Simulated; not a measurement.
# Ge2O6Li4, a composed functional: a self-consistent calculation at fixed positions

Program: an electronic-structure code (development build), plane waves with its own PAW datasets. The cell is a slab in vacuum. It was generated, and needn't be a real material.

## Input

Lengths are in Å, energies in eV and positions fractional. Keys for the starting density, mixing and convergence are left out.

```yaml
crystal:
  lattice:
    - [5.297696, 0.0, 0.0]
    - [-2.644806, 4.660527, 0.0]
    - [0.0, 0.0, 20.03488699]
  atoms:
    - { symbol: Ge, position: [0.182015, 0.010301, 0.54806133] }
    - { symbol: Ge, position: [0.824194, 0.994306, 0.42973038] }
    - { symbol: O, position: [0.128941, 0.001146, 0.45882057] }
    - { symbol: O, position: [0.8592, 0.002106, 0.57574006] }
    - { symbol: Li, position: [0.524757, 0.353339, 0.42495597] }
    - { symbol: Li, position: [0.480934, 0.652242, 0.54199331] }
    - { symbol: Li, position: [0.172829, 0.653594, 0.42425994] }
    - { symbol: Li, position: [0.827177, 0.342619, 0.5436689] }
    - { symbol: O, position: [0.473184, 0.304987, 0.56900513] }
    - { symbol: O, position: [0.532643, 0.701417, 0.45182705] }
    - { symbol: O, position: [0.171908, 0.701543, 0.56635344] }
    - { symbol: O, position: [0.840656, 0.31498, 0.4507955] }
kpoints:
  mp_grid: { grid: [4, 4, 1], shift: [0.5, 0.0, 0.0] }
magnetization:
  spin_polarized: false
scf:
  occupations: { method: fermi_dirac, width: 0.0673 }
  lower_state_search: "off"
hamiltonian:
  pseudopotentials: { kind: paw }
  xc: { exchange: b88, correlation: vwn5 }
efield:
  axis: 3
  dipole_correction: true
basis:
  ecutwfc: 420
```

## Result

- Free energy: -12975.8023 eV per cell, -1081.3169 eV per atom (its zero depends on the PAW datasets)
- Energy extrapolated to zero smearing: -12975.7354 eV per cell
- Valence electrons: 76
- k-points at the start of the run: 8
- Spin: not polarised

Electrons near each atom are the smooth valence density's integral over a sphere (radii in Å: Ge 1.40, O 0.95, Li 1.40). The spheres may overlap, only waves up to 11 Å⁻¹ are summed, and the values aren't ionic charges.

| Atom | Electrons |
|---|---|
| Ge 1 | 15.59 |
| Ge 2 | 15.13 |
| O 3 | 5.91 |
| O 4 | 5.64 |
| Li 5 | 3.40 |
| Li 6 | 4.02 |
| Li 7 | 3.46 |
| Li 8 | 3.93 |
| O 9 | 5.84 |
| O 10 | 5.90 |
| O 11 | 5.78 |
| O 12 | 5.80 |

Long-wave Fourier components of the smooth valence density, as its integral over the cell times exp(-iG·r), in electrons:

| h k l | d, Å | Re | Im |
|---|---|---|---|
| 0 0 1 | 20.035 | -70.0 | -0.17 |
| 0 0 2 | 10.017 | 53.4 | 0.18 |
| 0 0 3 | 6.678 | -30.4 | -0.05 |
| 0 0 4 | 5.009 | 5.93 | -0.10 |
| 0 1 0 | 4.660 | 21.2 | -0.17 |
| 1 0 0 | 4.607 | 9.45 | 0.35 |
| 1 -1 0 | 4.604 | 10.3 | 0.41 |
| 0 1 1 | 4.539 | -18.9 | -0.13 |
| 0 1 -1 | 4.539 | -20.0 | 0.41 |
| 1 0 1 | 4.490 | -1.35 | -0.32 |
| 1 0 -1 | 4.490 | -16.0 | 0.75 |
| 1 -1 1 | 4.487 | -2.24 | -0.09 |
| 1 -1 -1 | 4.487 | -16.6 | 0.31 |
| 0 1 2 | 4.226 | 13.8 | 0.29 |

This state isn't known to be the ground state.
